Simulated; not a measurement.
# Sm2Ga2Sb4Sn, r2SCAN: a self-consistent calculation at fixed positions

Program: an electronic-structure code (development build), plane waves with its own PAW datasets. The cell is a crystal's, with a point defect. It was generated, and needn't be a real material.

## Input

Lengths are in Å, energies in eV and positions fractional. Keys for the starting density, mixing and convergence are left out.

```yaml
crystal:
  lattice:
    - [4.479904, 0.07795, -0.059792]
    - [2.040107, -11.425514, 0.020228]
    - [0.060113, 0.019656, -4.538044]
  atoms:
    - { symbol: Sm, position: [0.143372, 0.718889, 0.740418] }
    - { symbol: Sm, position: [0.855279, 0.27689, 0.246101] }
    - { symbol: Ga, position: [0.149577, 0.995193, 0.008268] }
    - { symbol: Ga, position: [0.843335, 0.000816, 0.503261] }
    - { symbol: Sb, position: [0.414133, 0.182444, 0.746216] }
    - { symbol: Sb, position: [0.596511, 0.811405, 0.25437] }
    - { symbol: Sb, position: [0.740627, 0.500207, 0.750766] }
    - { symbol: Sb, position: [0.266333, 0.49762, 0.24342] }
    - { symbol: Sn, position: [0.698905, 0.608263, 0.337576] }
kpoints:
  mp_grid: { grid: [4, 2, 4], shift: [0.5, 0.0, 0.0] }
magnetization:
  spin_polarized: false
scf:
  occupations: { method: fermi_dirac }
  lower_state_search: standard
hamiltonian:
  pseudopotentials: { kind: paw }
  xc: r2scan
basis:
  ecutwfc: 500
```

## Result

- Free energy: -56120.7023 eV per cell, -6235.6336 eV per atom (its zero depends on the PAW datasets)
- Energy extrapolated to zero smearing: -56120.5792 eV per cell
- Valence electrons: 132
- k-points at the start of the run: 16
- Spin: not polarised

Electrons near each atom are the smooth valence density's integral over a sphere (radii in Å: Sm 1.40, Ga 1.40, Sb 1.40, Sn 1.40). The spheres may overlap, only waves up to 11 Å⁻¹ are summed, and the values aren't ionic charges.

| Atom | Electrons |
|---|---|
| Sm 1 | 13.75 |
| Sm 2 | 13.64 |
| Ga 3 | 11.85 |
| Ga 4 | 11.88 |
| Sb 5 | 13.15 |
| Sb 6 | 13.42 |
| Sb 7 | 13.56 |
| Sb 8 | 13.38 |
| Sn 9 | 13.14 |

Long-wave Fourier components of the smooth valence density, as its integral over the cell times exp(-iG·r), in electrons:

| h k l | d, Å | Re | Im |
|---|---|---|---|
| 0 1 0 | 11.459 | -8.04 | 8.64 |
| 0 2 0 | 5.729 | 8.98 | -11.9 |
| 0 0 1 | 4.537 | -6.12 | -9.33 |
| 1 0 0 | 4.423 | 2.11 | 11.0 |
| 1 1 0 | 4.365 | 6.77 | -8.78 |
| 0 1 -1 | 4.230 | -0.31 | -10.6 |
| 0 1 1 | 4.207 | 7.35 | 2.55 |
| 1 -1 0 | 3.922 | 6.34 | -5.38 |
| 0 3 0 | 3.820 | -5.32 | 8.34 |
| 1 2 0 | 3.805 | 5.21 | 5.03 |
| 0 2 -1 | 3.571 | -14.3 | 6.94 |
| 0 2 1 | 3.543 | 14.4 | 4.60 |
| 1 -2 0 | 3.260 | 12.9 | -2.16 |
| 1 0 1 | 3.211 | 14.3 | -17.1 |

This state isn't known to be the ground state.
